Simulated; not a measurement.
# K2La2Ti2O8, LDA +U: a self-consistent calculation at fixed positions

Program: an electronic-structure code (development build), plane waves with its own PAW datasets. The cell is strained, with displaced atoms. It was generated, and needn't be a real material.

## Input

Lengths are in Å, energies in eV and positions fractional. Keys for the starting density, mixing and convergence are left out.

```yaml
crystal:
  lattice:
    - [3.798634, 0.00306, -0.002987]
    - [0.00306, 3.798218, -0.002241]
    - [-0.010474, -0.007856, 13.304511]
  atoms:
    - { symbol: K, position: [0.19786, 0.277612, 0.589263] }
    - { symbol: K, position: [0.801255, 0.802766, 0.408491] }
    - { symbol: La, position: [0.211485, 0.284019, 0.897964] }
    - { symbol: La, position: [0.713317, 0.724101, 0.105119] }
    - { symbol: Ti, position: [0.77805, 0.734565, 0.740944] }
    - { symbol: Ti, position: [0.225445, 0.215903, 0.266038] }
    - { symbol: O, position: [0.721072, 0.272011, 0.777726] }
    - { symbol: O, position: [0.235505, 0.840362, 0.780628] }
    - { symbol: O, position: [0.232331, 0.754146, 0.221258] }
    - { symbol: O, position: [0.768041, 0.246299, 0.2167] }
    - { symbol: O, position: [0.193534, 0.255287, 0.410134] }
    - { symbol: O, position: [0.82034, 0.817484, 0.612461] }
    - { symbol: O, position: [0.214725, 0.275201, 0.068475] }
    - { symbol: O, position: [0.779545, 0.772316, 0.922941] }
kpoints:
  mp_grid: { grid: [5, 5, 2], shift: [0.5, 0.5, 0.5] }
magnetization:
  spin_polarized: false
scf:
  occupations: { method: fermi_dirac, width: 0.1275 }
  lower_state_search: "off"
hamiltonian:
  pseudopotentials: { kind: paw }
  xc: lda
  hubbard:
    projectors: all-electron-ortho-atomic
    sites: [{ species: Ti, l: d, u_eff: 2.43 }]
basis:
  ecutwfc: 420
```

## Result

- Free energy: -24503.7242 eV per cell, -1750.2660 eV per atom (its zero depends on the PAW datasets)
- Energy extrapolated to zero smearing: -24503.7231 eV per cell
- Valence electrons: 112
- k-points at the start of the run: 25
- Spin: not polarised

Electrons near each atom are the smooth valence density's integral over a sphere (radii in Å: K 1.40, La 1.40, Ti 1.40, O 0.95). The spheres may overlap, only waves up to 11 Å⁻¹ are summed, and the values aren't ionic charges.

| Atom | Electrons |
|---|---|
| K 1 | 8.02 |
| K 2 | 8.00 |
| La 3 | 8.38 |
| La 4 | 8.30 |
| Ti 5 | 12.32 |
| Ti 6 | 11.79 |
| O 7 | 5.75 |
| O 8 | 5.75 |
| O 9 | 5.75 |
| O 10 | 5.75 |
| O 11 | 5.62 |
| O 12 | 5.71 |
| O 13 | 5.62 |
| O 14 | 5.61 |

Eigenvalues of the Hubbard occupation matrices (for one spin):

- Ti 5 3d: 0.17 0.21 0.22 0.28 0.30
- Ti 6 3d: 0.16 0.21 0.21 0.28 0.29

Long-wave Fourier components of the smooth valence density, as its integral over the cell times exp(-iG·r), in electrons:

| h k l | d, Å | Re | Im |
|---|---|---|---|
| 0 0 1 | 13.305 | 5.62 | 0.87 |
| 0 0 2 | 6.652 | -20.4 | 0.56 |
| 0 0 3 | 4.435 | -4.81 | -0.89 |
| 1 0 0 | 3.799 | 13.5 | -0.21 |
| 0 1 0 | 3.798 | 3.91 | -1.21 |
| 1 0 -1 | 3.654 | 9.06 | 0.21 |
| 0 1 -1 | 3.653 | 9.22 | 1.46 |
| 0 1 1 | 3.651 | -16.4 | 0.57 |
| 1 0 1 | 3.651 | -18.0 | 1.40 |
| 0 0 4 | 3.326 | 2.97 | 1.13 |
| 1 0 -2 | 3.301 | -2.50 | -3.02 |
| 0 1 -2 | 3.300 | -5.61 | -4.09 |
| 0 1 2 | 3.297 | -0.17 | 0.49 |
| 1 0 2 | 3.296 | 3.82 | -0.85 |

This state isn't known to be the ground state.
